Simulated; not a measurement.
# B3La3Pt6, r2SCAN: a self-consistent calculation at fixed positions

Program: an electronic-structure code (development build), plane waves with its own PAW datasets. The cell is a slab in vacuum. It was generated, and needn't be a real material.

## Input

Lengths are in Å, energies in eV and positions fractional. Keys for the starting density, mixing and convergence are left out.

```yaml
crystal:
  lattice:
    - [5.277892, 0.0, 0.0]
    - [-2.368954, 4.832429, 0.0]
    - [0.0, 0.0, 18.236982]
  atoms:
    - { symbol: B, position: [0.54586, 0.000794, 0.096761] }
    - { symbol: B, position: [0.472413, 0.488228, 0.241071] }
    - { symbol: B, position: [0.009484, 0.515845, 0.374561] }
    - { symbol: La, position: [0.54573, 0.991185, 0.297153] }
    - { symbol: La, position: [0.549824, 0.511539, 0.059276] }
    - { symbol: La, position: [0.987406, 0.462249, 0.177521] }
    - { symbol: Pt, position: [0.178442, 0.29805, 0.305636] }
    - { symbol: Pt, position: [0.822005, 0.138979, 0.030227] }
    - { symbol: Pt, position: [0.726642, 0.927861, 0.168198] }
    - { symbol: Pt, position: [0.868357, 0.721884, 0.32725] }
    - { symbol: Pt, position: [0.135893, 0.802261, 0.023414] }
    - { symbol: Pt, position: [0.359785, 0.175024, 0.176339] }
kpoints:
  mp_grid: { grid: [4, 4, 1], shift: [0.0, 0.0, 0.0] }
magnetization:
  spin_polarized: false
scf:
  occupations: { method: fermi_dirac }
  lower_state_search: "off"
hamiltonian:
  pseudopotentials: { kind: paw }
  xc: r2scan
basis:
  ecutwfc: 500
```

## Result

- Free energy: -94484.1053 eV per cell, -7873.6754 eV per atom (its zero depends on the PAW datasets)
- Energy extrapolated to zero smearing: -94484.0328 eV per cell
- Valence electrons: 150
- k-points at the start of the run: 10
- Spin: not polarised

Electrons near each atom are the smooth valence density's integral over a sphere (radii in Å: B 1.15, La 1.40, Pt 1.40). The spheres may overlap, only waves up to 11 Å⁻¹ are summed, and the values aren't ionic charges.

| Atom | Electrons |
|---|---|
| B 1 | 4.30 |
| B 2 | 3.54 |
| B 3 | 3.06 |
| La 4 | 8.50 |
| La 5 | 8.42 |
| La 6 | 8.50 |
| Pt 7 | 17.45 |
| Pt 8 | 17.32 |
| Pt 9 | 17.75 |
| Pt 10 | 17.31 |
| Pt 11 | 16.91 |
| Pt 12 | 17.60 |

Long-wave Fourier components of the smooth valence density, as the integral over the cell of the density times exp(-iG·r), in electrons:

| h k l | d, Å | Re | Im |
|---|---|---|---|
| 0 0 1 | 18.237 | 49.2 | -99.9 |
| 0 0 2 | 9.118 | -18.1 | -23.3 |
| 0 0 3 | 6.079 | 28.2 | -4.56 |
| 0 1 0 | 4.832 | 17.9 | -4.19 |
| 1 0 0 | 4.739 | 12.4 | 7.72 |
| 0 1 1 | 4.671 | 10.1 | -11.3 |
| 0 1 -1 | 4.671 | 25.0 | 6.50 |
| 1 0 1 | 4.587 | 2.81 | 3.01 |
| 1 0 -1 | 4.587 | -4.21 | 8.51 |
| 0 0 4 | 4.559 | 8.75 | -26.5 |
| 1 -1 0 | 4.522 | 7.48 | 1.92 |
| 1 -1 1 | 4.389 | -8.29 | -11.7 |
| 1 -1 -1 | 4.389 | -13.9 | 16.2 |
| 0 1 2 | 4.270 | -5.41 | -5.30 |

This state isn't known to be the ground state.
